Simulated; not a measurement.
# InTlSe2, PBE: a self-consistent calculation at fixed positions

Program: an electronic-structure code (development build), plane waves with its own PAW datasets. The cell is a known structure type with other elements put in, at an estimated volume. It was generated, and needn't be a real material.

## Input

Lengths are in Å, energies in eV and positions fractional. Keys for the starting density, mixing and convergence are left out.

```yaml
crystal:
  lattice:
    - [0.0, -2.009829, 3.33654]
    - [0.962088, -1.764602, -3.33654]
    - [7.884884, 0.0, 0.0]
  atoms:
    - { symbol: In, position: [0.5, 0.0, 0.5] }
    - { symbol: Tl, position: [0.0, 0.0, 0.0] }
    - { symbol: Se, position: [0.77, 0.54, 0.69] }
    - { symbol: Se, position: [0.23, 0.46, 0.31] }
kpoints:
  mp_grid: { grid: [5, 6, 3], shift: [0.5, 0.0, 0.0] }
magnetization:
  spin_polarized: false
scf:
  occupations: { method: fermi_dirac, width: 0.0705 }
  lower_state_search: "off"
hamiltonian:
  pseudopotentials: { kind: paw }
  xc: pbe
basis:
  ecutwfc: 420
```

## Result

- Free energy: -27981.7899 eV per cell, -6995.4475 eV per atom (its zero depends on the PAW datasets)
- Energy extrapolated to zero smearing: -27981.7886 eV per cell
- Valence electrons: 58
- k-points at the start of the run: 46
- Spin: not polarised

Electrons near each atom are the smooth valence density's integral over a sphere (radii in Å: In 1.40, Tl 1.40, Se 1.40). The spheres may overlap, only waves up to 11 Å⁻¹ are summed, and the values aren't ionic charges.

| Atom | Electrons |
|---|---|
| In 1 | 11.54 |
| Tl 2 | 11.20 |
| Se 3 | 15.13 |
| Se 4 | 15.13 |

Long-wave Fourier components of the smooth valence density, as the integral over the cell of the density times exp(-iG·r), in electrons:

| h k l | d, Å | Re | Im |
|---|---|---|---|
| 0 0 1 | 7.557 | -11.2 | 0.00 |
| 0 0 2 | 3.779 | -0.73 | 0.00 |
| 0 1 1 | 3.337 | 2.41 | 0.00 |
| 1 0 0 | 3.337 | 2.41 | 0.00 |
| 1 -1 0 | 3.337 | 2.41 | 0.00 |
| 0 1 0 | 3.233 | -6.71 | 0.00 |
| 1 0 1 | 3.233 | -6.71 | 0.00 |
| 1 -1 -1 | 3.233 | -6.71 | 0.00 |
| 0 1 2 | 2.899 | 32.7 | 0.00 |
| 1 0 -1 | 2.899 | 32.7 | 0.00 |
| 1 -1 1 | 2.899 | 32.7 | 0.00 |
| 0 1 -1 | 2.707 | 11.3 | 0.00 |
| 1 0 2 | 2.707 | 11.3 | 0.00 |
| 1 -1 -2 | 2.707 | 11.3 | 0.00 |

This state isn't known to be the ground state.
